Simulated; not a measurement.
# Bi2O2Hg2, PBE: a self-consistent calculation at fixed positions

Program: an electronic-structure code (development build), plane waves with its own PAW datasets. The cell is a known structure type with other elements put in, at an estimated volume. It was generated, and needn't be a real material.

## Input

Lengths are in Å, energies in eV and positions fractional. Keys for the starting density, mixing and convergence are left out.

```yaml
crystal:
  lattice:
    - [4.092248, 0.0, 0.0]
    - [0.0, 4.092248, 0.0]
    - [0.0, 0.0, 6.795665]
  atoms:
    - { symbol: Bi, position: [0.0, 0.5, 0.208] }
    - { symbol: Bi, position: [0.5, 0.0, 0.792] }
    - { symbol: O, position: [0.0, 0.0, 0.0] }
    - { symbol: O, position: [0.5, 0.5, 0.0] }
    - { symbol: Hg, position: [0.0, 0.5, 0.65] }
    - { symbol: Hg, position: [0.5, 0.0, 0.35] }
kpoints:
  mp_grid: { grid: [5, 5, 3], shift: [0.5, 0.5, 0.0] }
magnetization:
  spin_polarized: false
scf:
  occupations: { method: fermi_dirac }
  lower_state_search: "off"
hamiltonian:
  pseudopotentials: { kind: paw }
  xc: pbe
basis:
  ecutwfc: 420
```

## Result

- Free energy: -53551.3464 eV per cell, -8925.2244 eV per atom (its zero depends on the PAW datasets)
- Energy extrapolated to zero smearing: -53551.3069 eV per cell
- Valence electrons: 82
- k-points at the start of the run: 12
- Spin: not polarised

Electrons near each atom are the smooth valence density's integral over a sphere (radii in Å: Bi 1.40, O 0.95, Hg 1.40). The spheres may overlap, only waves up to 11 Å⁻¹ are summed, and the values aren't ionic charges.

| Atom | Electrons |
|---|---|
| Bi 1 | 12.66 |
| Bi 2 | 12.66 |
| O 3 | 5.51 |
| O 4 | 5.51 |
| Hg 5 | 18.64 |
| Hg 6 | 18.64 |

Long-wave Fourier components of the smooth valence density, as its integral over the cell times exp(-iG·r), in electrons:

| h k l | d, Å | Re | Im |
|---|---|---|---|
| 0 0 1 | 6.796 | -3.09 | 0.00 |
| 0 1 1 | 3.506 | 0.00 | -5.15 |
| 0 1 -1 | 3.506 | 0.00 | 5.15 |
| 1 0 1 | 3.506 | 0.00 | 5.15 |
| 1 0 -1 | 3.506 | 0.00 | -5.15 |
| 0 0 2 | 3.398 | -14.1 | 0.00 |
| 1 1 0 | 2.894 | -30.5 | 0.00 |
| 1 -1 0 | 2.894 | -30.5 | 0.00 |
| 1 1 1 | 2.662 | 17.9 | 0.00 |
| 1 1 -1 | 2.662 | 17.9 | 0.00 |
| 1 -1 1 | 2.662 | 17.9 | 0.00 |
| 1 -1 -1 | 2.662 | 17.9 | 0.00 |
| 0 1 2 | 2.614 | 0.00 | 27.6 |
| 0 1 -2 | 2.614 | 0.00 | -27.6 |

This state isn't known to be the ground state.
